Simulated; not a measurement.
# Gd2Al2F8, r2SCAN: a self-consistent calculation at fixed positions

Program: an electronic-structure code (development build), plane waves with its own PAW datasets. The cell is a known structure type with other elements put in, then strained and with its atoms displaced. It was generated, and needn't be a real material.

## Input

Lengths are in Å, energies in eV and positions fractional. Keys for the starting density, mixing and convergence are left out.

```yaml
crystal:
  lattice:
    - [-3.73192, 3.786104, 3.343768]
    - [3.788317, -3.768156, 3.387629]
    - [3.802294, 3.838529, -3.323293]
  atoms:
    - { symbol: Gd, position: [0.01813, 0.00897, 0.00626] }
    - { symbol: Gd, position: [0.741784, 0.238409, 0.506466] }
    - { symbol: Al, position: [0.488822, 0.488828, 0.98581] }
    - { symbol: Al, position: [0.248535, 0.753063, 0.501322] }
    - { symbol: F, position: [0.530628, 0.348108, 0.191884] }
    - { symbol: F, position: [0.082104, 0.390907, 0.304566] }
    - { symbol: F, position: [0.144774, 0.330973, 0.78808] }
    - { symbol: F, position: [0.10181, 0.769041, 0.690993] }
    - { symbol: F, position: [0.246521, 0.926827, 0.333642] }
    - { symbol: F, position: [0.672778, 0.482162, 0.813076] }
    - { symbol: F, position: [0.601645, 0.910051, 0.684777] }
    - { symbol: F, position: [0.660233, 0.842551, 0.186601] }
kpoints:
  mp_grid: { grid: [4, 4, 4], shift: [0.5, 0.5, 0.0] }
magnetization:
  spin_polarized: false
scf:
  occupations: { method: fermi_dirac, width: 0.1364 }
  lower_state_search: standard
hamiltonian:
  pseudopotentials: { kind: paw }
  xc: r2scan
basis:
  ecutwfc: 500
```

## Result

- Free energy: -26251.4189 eV per cell, -2187.6182 eV per atom (its zero depends on the PAW datasets)
- Energy extrapolated to zero smearing: -26251.3253 eV per cell
- Valence electrons: 98
- k-points at the start of the run: 32
- Spin: not polarised

Electrons near each atom are the smooth valence density's integral over a sphere (radii in Å: Gd 1.40, Al 1.40, F 0.96). The spheres may overlap, only waves up to 11 Å⁻¹ are summed, and the values aren't ionic charges.

| Atom | Electrons |
|---|---|
| Gd 1 | 15.84 |
| Gd 2 | 15.87 |
| Al 3 | 3.61 |
| Al 4 | 3.95 |
| F 5 | 6.77 |
| F 6 | 6.75 |
| F 7 | 6.78 |
| F 8 | 6.80 |
| F 9 | 6.80 |
| F 10 | 6.78 |
| F 11 | 6.77 |
| F 12 | 6.76 |

Long-wave Fourier components of the smooth valence density, as its integral over the cell times exp(-iG·r), in electrons:

| h k l | d, Å | Re | Im |
|---|---|---|---|
| 0 0 1 | 5.429 | -1.49 | 0.70 |
| 1 -1 0 | 5.330 | -0.41 | -0.02 |
| 0 1 0 | 5.078 | 11.2 | -11.4 |
| 1 0 0 | 5.058 | 8.92 | 8.78 |
| 0 1 -1 | 5.033 | 8.64 | 10.7 |
| 1 0 -1 | 4.994 | 11.1 | -10.9 |
| 1 -1 1 | 3.812 | 33.9 | -2.88 |
| 1 -1 -1 | 3.794 | 33.8 | 0.55 |
| 1 1 -1 | 3.365 | 1.18 | -3.08 |
| 1 0 1 | 3.072 | 3.43 | -1.44 |
| 0 1 1 | 3.072 | 0.47 | 2.10 |
| 0 1 -2 | 3.042 | 6.85 | -2.32 |
| 1 -2 0 | 3.030 | 0.70 | -1.12 |
| 1 0 -2 | 3.029 | 0.63 | 2.54 |

This state isn't known to be the ground state.
